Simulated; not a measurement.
# Li2Co2F8, PBE: a self-consistent calculation at fixed positions

Program: an electronic-structure code (development build), plane waves with its own PAW datasets. The cell is strained, with displaced atoms. It was generated, and needn't be a real material.

## Input

Lengths are in Å, energies in eV and positions fractional. Keys for the starting density, mixing and convergence are left out.

```yaml
crystal:
  lattice:
    - [5.212568, -0.128918, 0.166373]
    - [-0.110354, 4.509481, -0.006989]
    - [-2.015781, 0.046088, 4.89698]
  atoms:
    - { symbol: Li, position: [0.504488, 0.483915, 0.992112] }
    - { symbol: Li, position: [0.486641, 0.980904, 0.489931] }
    - { symbol: Co, position: [0.998386, 0.008092, 0.995424] }
    - { symbol: Co, position: [0.003723, 0.522164, 0.485581] }
    - { symbol: F, position: [0.850221, 0.801486, 0.657282] }
    - { symbol: F, position: [0.14752, 0.284688, 0.839679] }
    - { symbol: F, position: [0.159973, 0.193802, 0.331488] }
    - { symbol: F, position: [0.870065, 0.720351, 0.187439] }
    - { symbol: F, position: [0.314742, 0.696788, 0.595994] }
    - { symbol: F, position: [0.699994, 0.201237, 0.897376] }
    - { symbol: F, position: [0.668183, 0.293166, 0.367968] }
    - { symbol: F, position: [0.324621, 0.813469, 0.110648] }
kpoints:
  mp_grid: { grid: [4, 4, 4], shift: [0.5, 0.0, 0.0] }
magnetization:
  spin_polarized: false
scf:
  occupations: { method: fermi_dirac }
  lower_state_search: "off"
hamiltonian:
  pseudopotentials: { kind: paw }
  xc: pbe
basis:
  ecutwfc: 420
```

## Result

- Free energy: -17131.1667 eV per cell, -1427.5972 eV per atom (its zero depends on the PAW datasets)
- Energy extrapolated to zero smearing: -17131.1075 eV per cell
- Valence electrons: 96
- k-points at the start of the run: 32
- Spin: not polarised

Electrons near each atom are the smooth valence density's integral over a sphere (radii in Å: Li 1.40, Co 1.39, F 0.96). The spheres may overlap, only waves up to 11 Å⁻¹ are summed, and the values aren't ionic charges.

| Atom | Electrons |
|---|---|
| Li 1 | 3.59 |
| Li 2 | 4.28 |
| Co 3 | 18.32 |
| Co 4 | 18.11 |
| F 5 | 6.71 |
| F 6 | 6.74 |
| F 7 | 6.70 |
| F 8 | 6.79 |
| F 9 | 6.83 |
| F 10 | 6.78 |
| F 11 | 6.72 |
| F 12 | 6.72 |

Long-wave Fourier components of the smooth valence density, as its integral over the cell times exp(-iG·r), in electrons:

| h k l | d, Å | Re | Im |
|---|---|---|---|
| 0 0 1 | 4.959 | -0.31 | -3.09 |
| 1 0 0 | 4.880 | 29.4 | -0.93 |
| 0 1 0 | 4.505 | 2.38 | 1.03 |
| 1 0 -1 | 4.316 | 0.74 | 0.98 |
| 1 -1 0 | 3.389 | -1.82 | -1.56 |
| 0 1 -1 | 3.336 | 24.1 | -5.83 |
| 0 1 1 | 3.333 | 24.9 | -4.38 |
| 1 1 0 | 3.236 | 3.21 | 2.04 |
| 1 -1 -1 | 3.182 | 34.1 | 0.40 |
| 1 1 -1 | 3.056 | 31.5 | -5.17 |
| 1 0 1 | 2.993 | 0.12 | 1.02 |
| 1 0 -2 | 2.611 | 15.8 | -4.39 |
| 2 0 -1 | 2.576 | 0.28 | 1.60 |
| 1 -1 1 | 2.527 | 12.3 | 4.31 |

This state isn't known to be the ground state.
